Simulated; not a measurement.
# Cu4MgAl, PBE: a self-consistent calculation at fixed positions

Program: an electronic-structure code (development build), plane waves with its own PAW datasets. The cell is a known structure type with other elements put in, then strained and with its atoms displaced. It was generated, and needn't be a real material.

## Input

Lengths are in Å, energies in eV and positions fractional. Keys for the starting density, mixing and convergence are left out.

```yaml
crystal:
  lattice:
    - [0.114079, 3.452347, 3.30216]
    - [3.44517, 0.043467, 3.372772]
    - [3.417734, 3.495522, 0.070903]
  atoms:
    - { symbol: Cu, position: [0.622657, 0.600811, 0.658601] }
    - { symbol: Cu, position: [0.117332, 0.596012, 0.666396] }
    - { symbol: Cu, position: [0.65766, 0.57212, 0.095579] }
    - { symbol: Cu, position: [0.612328, 0.115399, 0.633251] }
    - { symbol: Mg, position: [0.047752, 0.993586, 0.940606] }
    - { symbol: Al, position: [0.283354, 0.262778, 0.260669] }
kpoints:
  mp_grid: { grid: [5, 5, 5], shift: [0.0, 0.5, 0.5] }
magnetization:
  spin_polarized: false
scf:
  occupations: { method: fermi_dirac }
  lower_state_search: "off"
hamiltonian:
  pseudopotentials: { kind: paw }
  xc: pbe
basis:
  ecutwfc: 420
```

## Result

- Free energy: -28961.3171 eV per cell, -4826.8862 eV per atom (its zero depends on the PAW datasets)
- Energy extrapolated to zero smearing: -28961.2783 eV per cell
- Valence electrons: 89
- k-points at the start of the run: 63
- Spin: not polarised

Electrons near each atom are the smooth valence density's integral over a sphere (radii in Å: Cu 1.40, Mg 1.40, Al 1.40). The spheres may overlap, only waves up to 11 Å⁻¹ are summed, and the values aren't ionic charges.

| Atom | Electrons |
|---|---|
| Cu 1 | 19.11 |
| Cu 2 | 19.23 |
| Cu 3 | 19.31 |
| Cu 4 | 18.98 |
| Mg 5 | 9.32 |
| Al 6 | 2.16 |

Long-wave Fourier components of the smooth valence density, as its integral over the cell times exp(-iG·r), in electrons:

| h k l | d, Å | Re | Im |
|---|---|---|---|
| 1 1 1 | 3.985 | -9.24 | -25.0 |
| 0 1 0 | 3.919 | -20.9 | 14.2 |
| 0 0 1 | 3.871 | -6.99 | 32.1 |
| 1 0 0 | 3.808 | -13.3 | 20.7 |
| 1 0 1 | 3.451 | 7.72 | 0.76 |
| 0 1 1 | 3.371 | -3.77 | 1.23 |
| 1 1 0 | 3.300 | 5.34 | -1.93 |
| 1 1 2 | 2.443 | 7.20 | -3.20 |
| 1 2 1 | 2.410 | 3.81 | 7.36 |
| 0 1 -1 | 2.386 | 4.15 | 4.66 |
| 2 1 1 | 2.384 | 6.00 | 2.45 |
| 1 -1 0 | 2.382 | 4.19 | -8.99 |
| 1 0 -1 | 2.310 | 5.95 | 1.55 |
| 2 1 2 | 2.091 | 19.1 | -17.1 |

This state isn't known to be the ground state.
